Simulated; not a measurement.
# Cd4As3Cs, a composed functional: a self-consistent calculation at fixed positions

Program: an electronic-structure code (development build), plane waves with its own PAW datasets. The cell is a known structure type with other elements put in, then strained and with its atoms displaced. It was generated, and needn't be a real material.

## Input

Lengths are in Å, energies in eV and positions fractional. Keys for the starting density, mixing and convergence are left out.

```yaml
crystal:
  lattice:
    - [2.042661, 3.806832, 0.088639]
    - [-2.221451, 3.910057, 0.037993]
    - [0.195175, -2.376576, 12.24113]
  atoms:
    - { symbol: Cd, position: [0.10687, 0.067852, 0.270928] }
    - { symbol: Cd, position: [0.923079, 0.899728, 0.730829] }
    - { symbol: Cd, position: [0.308937, 0.307837, 0.909268] }
    - { symbol: Cd, position: [0.692006, 0.683562, 0.089628] }
    - { symbol: As, position: [0.24227, 0.238773, 0.683909] }
    - { symbol: As, position: [0.749658, 0.781697, 0.318928] }
    - { symbol: As, position: [0.985906, 0.016215, 0.998169] }
    - { symbol: Cs, position: [0.482472, 0.521908, 0.494065] }
kpoints:
  mp_grid: { grid: [3, 3, 1], shift: [0, 0, 0] }
magnetization:
  spin_polarized: false
scf:
  occupations: { method: fermi_dirac }
hamiltonian:
  pseudopotentials: { kind: paw }
  xc:
    exchange: pbe
    correlation: pbe
    exx: { coeff: 0.253, omega: 0.19 }
basis:
  ecutwfc: 420
```

## Result

The hybrid ran on the mesh above. Its free energy and density were then corrected to a 5×5×2 mesh, by adding the change that a PBE run showed between the two meshes.

- Free energy: -53281.7664 eV per cell, -6660.2208 eV per atom (its zero depends on the PAW datasets)
- Valence electrons: 134
- k-points at the start of the run: 5
- Spin: not polarised

Electrons near each atom are the smooth valence density's integral over a sphere (radii in Å: Cd 1.40, As 1.40, Cs 1.40). The spheres may overlap, only waves up to 11 Å⁻¹ are summed, and the values aren't ionic charges.

| Atom | Electrons |
|---|---|
| Cd 1 | 18.88 |
| Cd 2 | 18.86 |
| Cd 3 | 18.71 |
| Cd 4 | 18.69 |
| As 5 | 14.22 |
| As 6 | 14.26 |
| As 7 | 14.16 |
| Cs 8 | 6.75 |

Long-wave Fourier components of the smooth valence density, as its integral over the cell times exp(-iG·r), in electrons:

| h k l | d, Å | Re | Im |
|---|---|---|---|
| 0 0 1 | 12.276 | 22.1 | 0.11 |
| 0 0 2 | 6.138 | -17.4 | 1.61 |
| 0 0 3 | 4.092 | 37.8 | -0.98 |
| 1 1 -1 | 3.820 | 31.3 | -0.02 |
| 1 1 0 | 3.797 | -15.4 | 0.19 |
| 0 1 0 | 3.784 | 24.9 | 1.58 |
| 0 1 -1 | 3.731 | -19.3 | -0.15 |
| 1 0 0 | 3.650 | 21.9 | -1.76 |
| 1 0 -1 | 3.560 | -16.4 | -0.55 |
| 1 1 -2 | 3.514 | 22.1 | -1.37 |
| 0 1 1 | 3.511 | 21.1 | -4.35 |
| 1 1 1 | 3.462 | -37.1 | -1.48 |
| 1 0 1 | 3.440 | 21.5 | 3.86 |
| 0 1 -2 | 3.388 | -35.2 | -4.96 |

This state isn't known to be the ground state.
